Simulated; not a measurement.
# DyN, PBE: a self-consistent calculation at fixed positions

Program: an electronic-structure code (development build), plane waves with its own PAW datasets. The cell matches entry 9008624 of the Crystallography Open Database, at 1.027 times its volume per atom.

## Input

Lengths are in Å, energies in eV and positions fractional. Keys for the starting density, mixing and convergence are left out.

```yaml
crystal:
  lattice:
    - [0.0, 2.474574, 2.474574]
    - [2.474574, 0.0, 2.474574]
    - [2.474574, 2.474574, 0.0]
  atoms:
    - { symbol: Dy, position: [0.0, 0.0, 0.0] }
    - { symbol: "N", position: [0.5, 0.5, 0.5] }
kpoints:
  mp_grid: { grid: [6, 6, 6], shift: [0.0, 0.0, 0.0] }
magnetization:
  spin_polarized: false
scf:
  occupations: { method: fermi_dirac, width: 0.016 }
  lower_state_search: "off"
hamiltonian:
  pseudopotentials: { kind: paw }
  xc: pbe
basis:
  ecutwfc: 420
```

## Result

- Free energy: -10988.1166 eV per cell, -5494.0583 eV per atom (its zero depends on the PAW datasets)
- Energy extrapolated to zero smearing: -10988.1046 eV per cell
- Valence electrons: 25
- k-points at the start of the run: 16
- Spin: not polarised

Electrons near each atom are the smooth valence density's integral over a sphere (radii in Å: Dy 1.40, N 1.02). The spheres may overlap, only waves up to 11 Å⁻¹ are summed, and the values aren't ionic charges.

| Atom | Electrons |
|---|---|
| Dy 1 | 17.99 |
| N 2 | 4.75 |

Long-wave Fourier components of the smooth valence density, as its integral over the cell times exp(-iG·r), in electrons:

| h k l | d, Å | Re | Im |
|---|---|---|---|
| 0 0 1 | 2.857 | 8.87 | 0.00 |
| 0 1 0 | 2.857 | 8.87 | 0.00 |
| 1 0 0 | 2.857 | 8.87 | 0.00 |
| 1 1 1 | 2.857 | 8.87 | 0.00 |
| 0 1 1 | 2.475 | 13.7 | 0.00 |
| 1 0 1 | 2.475 | 13.7 | 0.00 |
| 1 1 0 | 2.475 | 13.7 | 0.00 |
| 1 2 1 | 1.750 | 8.62 | 0.00 |
| 2 1 1 | 1.750 | 8.62 | 0.00 |
| 0 1 -1 | 1.750 | 8.62 | 0.00 |
| 1 0 -1 | 1.750 | 8.62 | 0.00 |
| 1 1 2 | 1.750 | 8.62 | 0.00 |
| 1 -1 0 | 1.750 | 8.62 | 0.00 |
| 1 1 -1 | 1.492 | 4.45 | 0.00 |

This state isn't known to be the ground state.
